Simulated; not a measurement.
# Ni4Si2O8, a composed functional: a self-consistent calculation at fixed positions

Program: an electronic-structure code (development build), plane waves with its own PAW datasets. The cell matches entry 9005821 of the Crystallography Open Database, at 1.025 times its volume per atom.

## Input

Lengths are in Å, energies in eV and positions fractional. Keys for the starting density, mixing and convergence are left out.

```yaml
crystal:
  lattice:
    - [0.0, 4.0793182, 4.0793182]
    - [4.0793182, 0.0, 4.0793182]
    - [4.0793182, 4.0793182, 0.0]
  atoms:
    - { symbol: Ni, position: [0.625, 0.625, 0.625] }
    - { symbol: Ni, position: [0.125, 0.625, 0.625] }
    - { symbol: Ni, position: [0.625, 0.625, 0.125] }
    - { symbol: Ni, position: [0.625, 0.125, 0.625] }
    - { symbol: Si, position: [0.0, 0.0, 0.0] }
    - { symbol: Si, position: [0.25, 0.25, 0.25] }
    - { symbol: O, position: [0.3685, 0.3685, 0.3685] }
    - { symbol: O, position: [0.3555, 0.8815, 0.8815] }
    - { symbol: O, position: [0.3685, 0.3685, 0.8945] }
    - { symbol: O, position: [0.8815, 0.3555, 0.8815] }
    - { symbol: O, position: [0.8945, 0.3685, 0.3685] }
    - { symbol: O, position: [0.8815, 0.8815, 0.8815] }
    - { symbol: O, position: [0.3685, 0.8945, 0.3685] }
    - { symbol: O, position: [0.8815, 0.8815, 0.3555] }
kpoints:
  mp_grid: { grid: [4, 4, 4], shift: [0.0, 0.0, 0.0] }
magnetization:
  spin_polarized: false
scf:
  occupations: { method: fermi_dirac, width: 0.0171 }
  lower_state_search: "off"
hamiltonian:
  pseudopotentials: { kind: paw }
  xc: { exchange: { slater: 0.7, rpw86: 0.3 }, correlation: lyp }
basis:
  ecutwfc: 420
```

## Result

- Free energy: -28790.6053 eV per cell, -2056.4718 eV per atom (its zero depends on the PAW datasets)
- Energy extrapolated to zero smearing: -28790.5859 eV per cell
- Valence electrons: 128
- k-points at the start of the run: 8
- Spin: not polarised

Electrons near each atom are the smooth valence density's integral over a sphere (radii in Å: Ni 1.38, Si 1.40, O 0.95). The spheres may overlap, only waves up to 11 Å⁻¹ are summed, and the values aren't ionic charges.

| Atom | Electrons |
|---|---|
| Ni 1 | 17.69 |
| Ni 2 | 17.69 |
| Ni 3 | 17.69 |
| Ni 4 | 17.69 |
| Si 5 | 6.45 |
| Si 6 | 6.45 |
| O 7 | 5.73 |
| O 8 | 5.73 |
| O 9 | 5.73 |
| O 10 | 5.73 |
| O 11 | 5.73 |
| O 12 | 5.73 |
| O 13 | 5.73 |
| O 14 | 5.73 |

Long-wave Fourier components of the smooth valence density, as its integral over the cell times exp(-iG·r), in electrons:

| h k l | d, Å | Re | Im |
|---|---|---|---|
| 0 0 1 | 4.710 | -18.2 | 18.2 |
| 0 1 0 | 4.710 | -18.2 | 18.2 |
| 1 0 0 | 4.710 | -18.2 | 18.2 |
| 1 1 1 | 4.710 | -18.2 | -18.2 |
| 0 1 -1 | 2.885 | 1.81 | 0.00 |
| 1 0 -1 | 2.885 | 1.81 | 0.00 |
| 1 1 2 | 2.885 | 1.81 | 0.00 |
| 1 2 1 | 2.885 | 1.81 | 0.00 |
| 1 -1 0 | 2.885 | 1.81 | 0.00 |
| 2 1 1 | 2.885 | 1.81 | 0.00 |
| 1 1 -1 | 2.460 | 18.1 | -18.1 |
| 1 2 0 | 2.460 | 18.1 | 18.1 |
| 2 1 0 | 2.460 | 18.1 | 18.1 |
| 2 2 1 | 2.460 | 18.1 | -18.1 |

This state isn't known to be the ground state.
